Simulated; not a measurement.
# Ba2Au3PdSn4, r2SCAN: a self-consistent calculation at fixed positions

Program: an electronic-structure code (development build), plane waves with its own PAW datasets. The cell is a crystal's, with a point defect. It was generated, and needn't be a real material.

## Input

Lengths are in Å, energies in eV and positions fractional. Keys for the starting density, mixing and convergence are left out.

```yaml
crystal:
  lattice:
    - [4.90865, -0.146871, 0.068299]
    - [-0.146871, 4.511172, 0.032258]
    - [0.159765, 0.075458, 11.041206]
  atoms:
    - { symbol: Ba, position: [0.175175, 0.284303, 0.735897] }
    - { symbol: Ba, position: [0.772523, 0.771554, 0.24755] }
    - { symbol: Au, position: [0.260436, 0.294745, 0.13268] }
    - { symbol: Au, position: [0.762019, 0.855354, 0.878241] }
    - { symbol: Au, position: [0.737337, 0.250808, 0.51929] }
    - { symbol: Pd, position: [0.26495, 0.730562, 0.519691] }
    - { symbol: Sn, position: [0.253282, 0.235626, 0.377537] }
    - { symbol: Sn, position: [0.814147, 0.788521, 0.622698] }
    - { symbol: Sn, position: [0.784575, 0.234688, 0.993934] }
    - { symbol: Sn, position: [0.227505, 0.75799, 0.005457] }
kpoints:
  mp_grid: { grid: [4, 4, 2], shift: [0.5, 0.5, 0.0] }
magnetization:
  spin_polarized: false
scf:
  occupations: { method: fermi_dirac }
  lower_state_search: "off"
hamiltonian:
  pseudopotentials: { kind: paw }
  xc: r2scan
basis:
  ecutwfc: 500
```

## Result

- Free energy: -82562.0689 eV per cell, -8256.2069 eV per atom (its zero depends on the PAW datasets)
- Energy extrapolated to zero smearing: -82561.9908 eV per cell
- Valence electrons: 151
- k-points at the start of the run: 16
- Spin: not polarised

Electrons near each atom are the smooth valence density's integral over a sphere (radii in Å: Ba 1.40, Au 1.40, Pd 1.40, Sn 1.40). The spheres may overlap, only waves up to 11 Å⁻¹ are summed, and the values aren't ionic charges.

| Atom | Electrons |
|---|---|
| Ba 1 | 7.47 |
| Ba 2 | 7.39 |
| Au 3 | 18.05 |
| Au 4 | 18.32 |
| Au 5 | 18.03 |
| Pd 6 | 17.38 |
| Sn 7 | 12.31 |
| Sn 8 | 12.61 |
| Sn 9 | 12.79 |
| Sn 10 | 12.40 |

Long-wave Fourier components of the smooth valence density, as its integral over the cell times exp(-iG·r), in electrons:

| h k l | d, Å | Re | Im |
|---|---|---|---|
| 0 0 1 | 11.037 | -3.13 | 3.52 |
| 0 0 2 | 5.519 | 40.3 | -9.11 |
| 1 0 0 | 4.900 | 9.37 | 0.06 |
| 1 0 1 | 4.527 | -22.4 | 7.52 |
| 0 1 0 | 4.504 | 7.88 | -3.36 |
| 1 0 -1 | 4.431 | 29.1 | -4.81 |
| 0 1 1 | 4.193 | -16.3 | 8.43 |
| 0 1 -1 | 4.148 | 25.8 | -8.10 |
| 1 0 2 | 3.718 | -12.4 | -0.32 |
| 0 0 3 | 3.679 | -12.5 | 12.0 |
| 1 0 -2 | 3.612 | 9.36 | 3.20 |
| 0 1 2 | 3.516 | -3.51 | 12.3 |
| 0 1 -2 | 3.464 | 5.13 | -9.73 |
| 1 -1 0 | 3.425 | 5.88 | 12.9 |

This state isn't known to be the ground state.
